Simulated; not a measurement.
# Ge5Te5N2I2, PBE: a self-consistent calculation at fixed positions

Program: an electronic-structure code (development build), plane waves with its own PAW datasets. The cell is a stack of two films. It was generated, and needn't be a real material.

## Input

Lengths are in Å, energies in eV and positions fractional. Keys for the starting density, mixing and convergence are left out.

```yaml
crystal:
  lattice:
    - [4.238148, -0.05407, 0.006858]
    - [2.072248, 3.559779, -0.016165]
    - [0.04025, -0.132791, 24.484949]
  atoms:
    - { symbol: Ge, position: [0.322048, 0.829155, 0.104543] }
    - { symbol: Ge, position: [0.57142, 0.246719, 0.245228] }
    - { symbol: Ge, position: [0.963246, 0.517109, 0.40218] }
    - { symbol: Ge, position: [0.182177, 0.940579, 0.542398] }
    - { symbol: Ge, position: [0.579701, 0.268271, 0.686731] }
    - { symbol: Te, position: [0.621675, 0.165395, 0.033938] }
    - { symbol: Te, position: [0.926208, 0.428942, 0.17964] }
    - { symbol: Te, position: [0.287673, 0.915459, 0.324146] }
    - { symbol: Te, position: [0.600887, 0.189383, 0.457424] }
    - { symbol: Te, position: [0.820349, 0.566564, 0.610652] }
    - { symbol: "N", position: [0.262112, 0.089546, 0.822554] }
    - { symbol: "N", position: [0.519868, 0.436185, 0.95483] }
    - { symbol: I, position: [0.578947, 0.424491, 0.762533] }
    - { symbol: I, position: [0.89333, 0.751452, 0.881235] }
kpoints:
  mp_grid: { grid: [5, 5, 1], shift: [0.5, 0.5, 0.0] }
magnetization:
  spin_polarized: false
scf:
  occupations: { method: fermi_dirac }
  lower_state_search: "off"
hamiltonian:
  pseudopotentials: { kind: paw }
  xc: pbe
basis:
  ecutwfc: 420
```

## Result

- Free energy: -72154.6765 eV per cell, -5153.9055 eV per atom (its zero depends on the PAW datasets)
- Energy extrapolated to zero smearing: -72154.5409 eV per cell
- Valence electrons: 194
- k-points at the start of the run: 13
- Spin: not polarised

Electrons near each atom are the smooth valence density's integral over a sphere (radii in Å: Ge 1.40, Te 1.40, N 1.02, I 1.40). The spheres may overlap, only waves up to 11 Å⁻¹ are summed, and the values aren't ionic charges.

| Atom | Electrons |
|---|---|
| Ge 1 | 12.62 |
| Ge 2 | 12.66 |
| Ge 3 | 12.71 |
| Ge 4 | 12.58 |
| Ge 5 | 13.65 |
| Te 6 | 14.00 |
| Te 7 | 14.13 |
| Te 8 | 14.03 |
| Te 9 | 14.11 |
| Te 10 | 14.07 |
| N 11 | 4.26 |
| N 12 | 4.32 |
| I 13 | 15.53 |
| I 14 | 14.76 |

Long-wave Fourier components of the smooth valence density, as its integral over the cell times exp(-iG·r), in electrons:

| h k l | d, Å | Re | Im |
|---|---|---|---|
| 0 0 1 | 24.484 | -10.3 | -5.71 |
| 0 0 2 | 12.242 | -6.01 | -5.51 |
| 0 0 3 | 8.161 | -5.46 | -7.72 |
| 0 0 4 | 6.121 | -6.09 | -0.53 |
| 0 0 5 | 4.897 | 2.20 | -8.95 |
| 0 0 6 | 4.081 | -13.0 | -10.3 |
| 1 0 0 | 3.690 | -18.9 | 20.6 |
| 1 0 1 | 3.653 | -25.4 | -3.21 |
| 1 0 -1 | 3.644 | 8.98 | 8.78 |
| 1 1 0 | 3.607 | 13.0 | 2.81 |
| 0 1 0 | 3.586 | -7.87 | -18.1 |
| 1 1 -1 | 3.570 | 17.2 | 3.05 |
| 1 1 1 | 3.567 | -9.39 | 18.9 |
| 0 1 -1 | 3.553 | 4.07 | 17.0 |

This state isn't known to be the ground state.
